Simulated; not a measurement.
# NAsCa3, a composed functional: a self-consistent calculation at fixed positions

Program: an electronic-structure code (development build), plane waves with its own PAW datasets. The cell is a known structure type with other elements put in, then strained and with its atoms displaced. It was generated, and needn't be a real material.

## Input

Lengths are in Å, energies in eV and positions fractional. Keys for the starting density, mixing and convergence are left out.

```yaml
crystal:
  lattice:
    - [4.730252, 0.002991, 0.058736]
    - [0.002991, 5.052448, 0.036282]
    - [0.058736, 0.036282, 4.81357]
  atoms:
    - { symbol: "N", position: [0.473579, 0.505257, 0.480581] }
    - { symbol: As, position: [0.035835, 0.014424, 0.000884] }
    - { symbol: Ca, position: [0.051607, 0.501284, 0.486615] }
    - { symbol: Ca, position: [0.490321, 0.9782, 0.506805] }
    - { symbol: Ca, position: [0.512753, 0.511188, 0.010858] }
kpoints:
  mp_grid: { grid: [4, 4, 4], shift: [0.5, 0.5, 0.5] }
magnetization:
  spin_polarized: false
scf:
  occupations: { method: fermi_dirac, width: 0.0389 }
  lower_state_search: "off"
hamiltonian:
  pseudopotentials: { kind: paw }
  xc: { exchange: { slater: 0.14, pbe: 0.86 }, correlation: lda }
basis:
  ecutwfc: 420
```

## Result

- Free energy: -10756.4421 eV per cell, -2151.2884 eV per atom (its zero depends on the PAW datasets)
- Energy extrapolated to zero smearing: -10756.4421 eV per cell
- Valence electrons: 50
- k-points at the start of the run: 32
- Spin: not polarised

Electrons near each atom are the smooth valence density's integral over a sphere (radii in Å: N 1.02, As 1.40, Ca 1.40). The spheres may overlap, only waves up to 11 Å⁻¹ are summed, and the values aren't ionic charges.

| Atom | Electrons |
|---|---|
| N 1 | 4.88 |
| As 2 | 14.00 |
| Ca 3 | 8.81 |
| Ca 4 | 8.49 |
| Ca 5 | 8.55 |

Long-wave Fourier components of the smooth valence density, as the integral over the cell of the density times exp(-iG·r), in electrons:

| h k l | d, Å | Re | Im |
|---|---|---|---|
| 0 1 0 | 5.052 | 0.44 | 0.64 |
| 0 0 1 | 4.812 | 0.60 | -1.48 |
| 1 0 0 | 4.729 | -0.01 | -5.90 |
| 0 1 1 | 3.510 | 9.05 | 0.06 |
| 0 1 -1 | 3.459 | 8.95 | -3.27 |
| 1 1 0 | 3.454 | 8.69 | -3.04 |
| 1 -1 0 | 3.451 | 9.02 | 1.68 |
| 1 0 1 | 3.415 | 8.58 | 1.14 |
| 1 0 -1 | 3.332 | 8.83 | 0.94 |
| 1 1 1 | 2.844 | 21.7 | -5.58 |
| 1 -1 1 | 2.815 | 22.2 | -4.70 |
| 1 -1 -1 | 2.794 | 21.7 | -3.44 |
| 1 1 -1 | 2.770 | 20.9 | -4.25 |
| 0 2 0 | 2.526 | 26.0 | -1.28 |

This state isn't known to be the ground state.
